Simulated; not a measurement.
# Fe2O4Ag2, r2SCAN +U: a self-consistent calculation at fixed positions

Program: an electronic-structure code (development build), plane waves with its own PAW datasets. The cell matches entry 2105341 of the Crystallography Open Database, at 1.007 times its volume per atom.

## Input

Lengths are in Å, energies in eV and positions fractional. Keys for the starting density, mixing and convergence are left out.

```yaml
crystal:
  lattice:
    - [3.04572, 0.0, 0.0]
    - [-1.52286, 2.63766969, 0.0]
    - [0.0, 0.0, 12.4224085]
  atoms:
    - { symbol: Fe, position: [0.0, 0.0, 0.0] }
    - { symbol: Fe, position: [0.0, 0.0, 0.5] }
    - { symbol: O, position: [0.3333, 0.6667, 0.0833] }
    - { symbol: O, position: [0.6666, 0.3333, 0.5833] }
    - { symbol: O, position: [0.3333, 0.6667, 0.4167] }
    - { symbol: O, position: [0.6667, 0.3334, 0.9167] }
    - { symbol: Ag, position: [0.3333, 0.6667, 0.25] }
    - { symbol: Ag, position: [0.6666, 0.3333, 0.75] }
kpoints:
  mp_grid: { grid: [7, 7, 2], shift: [0.0, 0.0, 0.0] }
magnetization:
  spin_polarized: true
scf:
  occupations: { method: cold, width: 0.1543 }
hamiltonian:
  pseudopotentials: { kind: paw }
  xc: r2scan
  hubbard:
    projectors: all-electron-ortho-atomic
    sites: [{ species: Fe, l: d, u_eff: 2.28 }]
basis:
  ecutwfc: 500
```

## Result

- Free energy: -26450.9335 eV per cell, -3306.3667 eV per atom (its zero depends on the PAW datasets)
- Energy extrapolated to zero smearing: -26450.9335 eV per cell
- Valence electrons: 94
- k-points at the start of the run: 50
- Spin: collinear
- Total spin moment of the cell: about 0.0 μB

Electrons near each atom are the smooth valence density's integral over a sphere (radii in Å: Fe 1.40, O 0.95, Ag 1.40). The spheres may overlap, only waves up to 11 Å⁻¹ are summed, and the values aren't ionic charges. The spin moments are the program's own, from other spheres that don't overlap.

| Atom | Electrons | Spin moment, μB |
|---|---|---|
| Fe 1 | 15.64 | 4.01 |
| Fe 2 | 15.64 | -4.01 |
| O 3 | 5.75 | 0.29 |
| O 4 | 5.75 | -0.29 |
| O 5 | 5.75 | -0.29 |
| O 6 | 5.75 | 0.29 |
| Ag 7 | 18.14 | 0.00 |
| Ag 8 | 18.14 | 0.00 |

Long-wave Fourier components of the smooth valence density, as its integral over the cell times exp(-iG·r), in electrons:

| h k l | d, Å | Re | Im |
|---|---|---|---|
| 0 0 2 | 6.211 | 5.96 | 0.00 |
| 0 0 4 | 3.106 | 39.5 | 0.00 |
| 1 0 0 | 2.638 | 1.04 | 0.00 |
| 1 -1 0 | 2.638 | 1.04 | -0.01 |
| 0 1 0 | 2.638 | 1.05 | 0.00 |
| 1 0 1 | 2.580 | -26.3 | -0.01 |
| 1 0 -1 | 2.580 | 26.3 | 0.01 |
| 1 -1 1 | 2.580 | 26.3 | 0.01 |
| 1 -1 -1 | 2.580 | -26.3 | -0.01 |
| 0 1 1 | 2.580 | 26.3 | 0.00 |
| 0 1 -1 | 2.580 | -26.3 | 0.00 |
| 1 0 2 | 2.428 | 26.2 | 0.00 |
| 1 0 -2 | 2.428 | 26.2 | 0.00 |
| 1 -1 2 | 2.428 | 26.2 | 0.00 |

This state isn't known to be the ground state.
